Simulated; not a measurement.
# Ni2HoSi2, PBE: a self-consistent calculation at fixed positions

Program: an electronic-structure code (development build), plane waves with its own PAW datasets. The cell matches entry 1537823 of the Crystallography Open Database, at 0.964 times its volume per atom.

## Input

Lengths are in Å, energies in eV and positions fractional. Keys for the starting density, mixing and convergence are left out.

```yaml
crystal:
  lattice:
    - [-1.9449528, 1.9449528, 4.70532384]
    - [1.9449528, -1.9449528, 4.70532384]
    - [1.9449528, 1.9449528, -4.70532384]
  atoms:
    - { symbol: Ni, position: [0.75, 0.25, 0.5], spin: 0.06 }
    - { symbol: Ni, position: [0.25, 0.75, 0.5], spin: -0.06 }
    - { symbol: Ho, position: [0.0, 0.0, 0.0], spin: 2.95 }
    - { symbol: Si, position: [0.39, 0.39, 0.0] }
    - { symbol: Si, position: [0.61, 0.61, 0.0] }
kpoints:
  mp_grid: { grid: [5, 5, 6], shift: [0.5, 0.5, 0.5] }
magnetization:
  spin_polarized: true
scf:
  occupations: { method: fermi_dirac, width: 0.0295 }
hamiltonian:
  pseudopotentials: { kind: paw }
  xc: pbe
basis:
  ecutwfc: 420
```

## Result

- Free energy: -24273.6949 eV per cell, -4854.7390 eV per atom (its zero depends on the PAW datasets)
- Energy extrapolated to zero smearing: -24273.6884 eV per cell
- Valence electrons: 65
- k-points at the start of the run: 45
- Spin: collinear
- Total spin moment of the cell: about 3.7 μB

Electrons near each atom are the smooth valence density's integral over a sphere (radii in Å: Ni 1.38, Ho 1.40, Si 1.40). The spheres may overlap, only waves up to 11 Å⁻¹ are summed, and the values aren't ionic charges. The spin moments are the program's own, from other spheres that don't overlap.

| Atom | Electrons | Spin moment, μB |
|---|---|---|
| Ni 1 | 18.00 | -0.01 |
| Ni 2 | 18.00 | -0.01 |
| Ho 3 | 19.00 | 3.73 |
| Si 4 | 4.00 | -0.01 |
| Si 5 | 4.00 | -0.01 |

Long-wave Fourier components of the smooth valence density, as its integral over the cell times exp(-iG·r), in electrons:

| h k l | d, Å | Re | Im |
|---|---|---|---|
| 1 1 -1 | 4.705 | -13.8 | 0.00 |
| 0 1 -1 | 3.595 | 12.5 | 0.00 |
| 0 1 0 | 3.595 | 12.5 | 0.00 |
| 1 0 0 | 3.595 | 12.5 | 0.00 |
| 1 0 -1 | 3.595 | 12.5 | 0.00 |
| 0 0 1 | 2.751 | -11.8 | 0.00 |
| 1 -1 0 | 2.751 | -11.8 | 0.00 |
| 1 2 -2 | 2.442 | 11.8 | 0.00 |
| 1 2 -1 | 2.442 | 11.8 | 0.00 |
| 2 1 -1 | 2.442 | 11.8 | 0.00 |
| 2 1 -2 | 2.442 | 11.8 | 0.00 |
| 0 2 -1 | 2.375 | 35.1 | 0.00 |
| 1 1 0 | 2.375 | 35.1 | 0.00 |
| 1 1 -2 | 2.375 | 35.1 | 0.00 |

This state isn't known to be the ground state. An open f shell has many self-consistent states, and a run often ends in a higher one.
